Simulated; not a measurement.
# HgAgNa2O2, Hartree-Fock: a self-consistent calculation at fixed positions

Program: an electronic-structure code (development build), plane waves with its own PAW datasets. The cell is a known structure type with other elements put in, at an estimated volume. It was generated, and needn't be a real material.

## Input

Lengths are in Å, energies in eV and positions fractional. Keys for the starting density, mixing and convergence are left out.

```yaml
crystal:
  lattice:
    - [0.0, 4.295819, 0.0]
    - [4.295819, 0.0, 0.0]
    - [2.147909, 2.147909, -5.406259]
  atoms:
    - { symbol: Hg, position: [0.0, 0.0, 0.0] }
    - { symbol: Ag, position: [0.581, 0.581, 0.838] }
    - { symbol: Na, position: [0.266, 0.766, 0.468] }
    - { symbol: Na, position: [0.766, 0.266, 0.468] }
    - { symbol: O, position: [0.833, 0.833, 0.334] }
    - { symbol: O, position: [0.159, 0.159, 0.682] }
kpoints:
  mp_grid: { grid: [3, 3, 2], shift: [0, 0, 0] }
magnetization:
  spin_polarized: false
scf:
  occupations: { method: fermi_dirac }
hamiltonian:
  pseudopotentials: { kind: paw }
  xc: hf
basis:
  ecutwfc: 420
```

## Result

The hybrid ran on the mesh above. Its free energy and density were then corrected to a 5×5×4 mesh, by adding the change that a PBE run showed between the two meshes.

- Free energy: -25283.7526 eV per cell, -4213.9588 eV per atom (its zero depends on the PAW datasets)
- Valence electrons: 69
- k-points at the start of the run: 8
- Spin: not polarised

Electrons near each atom are the smooth valence density's integral over a sphere (radii in Å: Hg 1.40, Ag 1.40, Na 1.40, O 0.95). The spheres may overlap, only waves up to 11 Å⁻¹ are summed, and the values aren't ionic charges.

| Atom | Electrons |
|---|---|
| Hg 1 | 19.75 |
| Ag 2 | 17.93 |
| Na 3 | 8.45 |
| Na 4 | 8.45 |
| O 5 | 5.93 |
| O 6 | 5.98 |

Long-wave Fourier components of the smooth valence density, as its integral over the cell times exp(-iG·r), in electrons:

| h k l | d, Å | Re | Im |
|---|---|---|---|
| 0 0 1 | 5.406 | 4.75 | 11.1 |
| 0 1 0 | 3.992 | 7.50 | 7.40 |
| 1 0 0 | 3.992 | 7.50 | 7.40 |
| 0 1 1 | 3.992 | 7.50 | -7.40 |
| 1 0 1 | 3.992 | 7.50 | -7.40 |
| 1 -1 0 | 3.038 | 21.3 | 0.00 |
| 1 1 1 | 3.038 | 21.4 | 0.00 |
| 0 1 -1 | 2.761 | 2.25 | 11.3 |
| 1 0 -1 | 2.761 | 2.25 | 11.3 |
| 0 1 2 | 2.761 | 2.26 | -11.3 |
| 1 0 2 | 2.761 | 2.26 | -11.3 |
| 0 0 2 | 2.703 | 13.3 | 16.1 |
| 1 -1 1 | 2.648 | 25.7 | 12.6 |
| 1 -1 -1 | 2.648 | 25.7 | -12.6 |

This state isn't known to be the ground state.
